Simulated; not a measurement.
# Ag2Ce2, r2SCAN +U: a self-consistent calculation at fixed positions

Program: an electronic-structure code (development build), plane waves with its own PAW datasets. The cell is strained, with displaced atoms. It was generated, and needn't be a real material.

## Input

Lengths are in Å, energies in eV and positions fractional. Keys for the starting density, mixing and convergence are left out.

```yaml
crystal:
  lattice:
    - [3.683465, 0.005535, -3.793127]
    - [0.004724, 3.682274, -0.000796]
    - [3.695148, 0.003913, 3.804589]
  atoms:
    - { symbol: Ag, position: [0.008882, 0.018425, 0.013392] }
    - { symbol: Ag, position: [0.480051, 0.988543, 0.495366] }
    - { symbol: Ce, position: [0.003075, 0.47964, 0.501777] }
    - { symbol: Ce, position: [0.507927, 0.510751, 0.990372] }
kpoints:
  mp_grid: { grid: [4, 5, 4], shift: [0.5, 0.5, 0.0] }
magnetization:
  spin_polarized: true
scf:
  occupations: { method: fermi_dirac, width: 0.0203 }
hamiltonian:
  pseudopotentials: { kind: paw }
  xc: r2scan
  hubbard:
    projectors: all-electron-ortho-atomic
    sites: [{ species: Ce, l: f, u_eff: 6.72 }]
basis:
  ecutwfc: 500
```

## Result

- Free energy: -28387.2042 eV per cell, -7096.8010 eV per atom (its zero depends on the PAW datasets)
- Energy extrapolated to zero smearing: -28387.2024 eV per cell
- Valence electrons: 62
- k-points at the start of the run: 40
- Spin: collinear
- Total spin moment of the cell: about 3.4 μB

Electrons near each atom are the smooth valence density's integral over a sphere (radii in Å: Ag 1.40, Ce 1.40). The spheres may overlap, only waves up to 11 Å⁻¹ are summed, and the values aren't ionic charges. The spin moments are the program's own, from other spheres that don't overlap.

| Atom | Electrons | Spin moment, μB |
|---|---|---|
| Ag 1 | 18.16 | 0.07 |
| Ag 2 | 18.16 | 0.07 |
| Ce 3 | 9.32 | 1.23 |
| Ce 4 | 9.31 | 1.25 |

Long-wave Fourier components of the smooth valence density, as its integral over the cell times exp(-iG·r), in electrons:

| h k l | d, Å | Re | Im |
|---|---|---|---|
| 0 0 1 | 5.301 | -0.07 | -1.26 |
| 1 0 0 | 5.285 | 0.11 | -2.74 |
| 1 0 -1 | 3.799 | 16.6 | 2.58 |
| 1 0 1 | 3.689 | 16.3 | 0.33 |
| 0 1 0 | 3.682 | 16.6 | -1.00 |
| 0 1 1 | 3.026 | -0.22 | -3.24 |
| 1 1 0 | 3.024 | 0.06 | -5.70 |
| 0 1 -1 | 3.022 | 0.00 | 0.25 |
| 1 -1 0 | 3.018 | 0.04 | 0.86 |
| 0 0 2 | 2.651 | 29.8 | -0.90 |
| 1 1 -1 | 2.645 | 29.6 | 0.71 |
| 1 -1 -1 | 2.643 | 29.7 | 1.29 |
| 2 0 0 | 2.643 | 29.5 | 1.07 |
| 1 1 1 | 2.610 | 28.7 | -0.18 |

This state isn't known to be the ground state. An open f shell has many self-consistent states, and a run often ends in a higher one.
